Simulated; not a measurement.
# KNi2P2, PBE: a self-consistent calculation at fixed positions

Program: an electronic-structure code (development build), plane waves with its own PAW datasets. The cell is a known structure type with other elements put in, then strained and with its atoms displaced. It was generated, and needn't be a real material.

## Input

Lengths are in Å, energies in eV and positions fractional. Keys for the starting density, mixing and convergence are left out.

```yaml
crystal:
  lattice:
    - [0.035981, 3.903422, -0.015745]
    - [3.735376, 0.035981, -0.068768]
    - [2.00064, 1.996024, -6.359765]
  atoms:
    - { symbol: K, position: [0.021628, 0.017251, 0.980279] }
    - { symbol: Ni, position: [0.746439, 0.268916, 0.485517] }
    - { symbol: Ni, position: [0.243069, 0.715375, 0.525392] }
    - { symbol: P, position: [0.381203, 0.371265, 0.267953] }
    - { symbol: P, position: [0.659917, 0.636223, 0.724607] }
kpoints:
  mp_grid: { grid: [5, 5, 3], shift: [0.5, 0.5, 0.5] }
magnetization:
  spin_polarized: false
scf:
  occupations: { method: fermi_dirac, width: 0.0445 }
  lower_state_search: "off"
hamiltonian:
  pseudopotentials: { kind: paw }
  xc: pbe
basis:
  ecutwfc: 420
```

## Result

- Free energy: -14730.0555 eV per cell, -2946.0111 eV per atom (its zero depends on the PAW datasets)
- Energy extrapolated to zero smearing: -14730.0404 eV per cell
- Valence electrons: 55
- k-points at the start of the run: 38
- Spin: not polarised

Electrons near each atom are the smooth valence density's integral over a sphere (radii in Å: K 1.40, Ni 1.38, P 1.39). The spheres may overlap, only waves up to 11 Å⁻¹ are summed, and the values aren't ionic charges.

| Atom | Electrons |
|---|---|
| K 1 | 7.92 |
| Ni 2 | 17.69 |
| Ni 3 | 17.70 |
| P 4 | 4.41 |
| P 5 | 4.54 |

Long-wave Fourier components of the smooth valence density, as its integral over the cell times exp(-iG·r), in electrons:

| h k l | d, Å | Re | Im |
|---|---|---|---|
| 0 0 1 | 6.314 | -26.7 | 2.06 |
| 1 0 1 | 3.737 | 5.93 | 0.28 |
| 1 0 0 | 3.721 | 2.98 | -0.37 |
| 0 1 1 | 3.616 | 3.95 | 0.10 |
| 0 1 0 | 3.545 | -2.37 | -0.78 |
| 0 0 2 | 3.157 | 28.1 | -0.74 |
| 1 0 2 | 2.873 | 1.02 | 0.53 |
| 1 0 -1 | 2.851 | 3.60 | -1.87 |
| 0 1 2 | 2.845 | 9.48 | 0.67 |
| 0 1 -1 | 2.744 | 14.2 | -0.53 |
| 1 1 1 | 2.723 | -18.5 | -2.17 |
| 1 -1 0 | 2.673 | -18.1 | 0.00 |
| 1 1 2 | 2.530 | 28.6 | 0.41 |
| 1 -1 -1 | 2.480 | 28.2 | -0.12 |

This state isn't known to be the ground state.
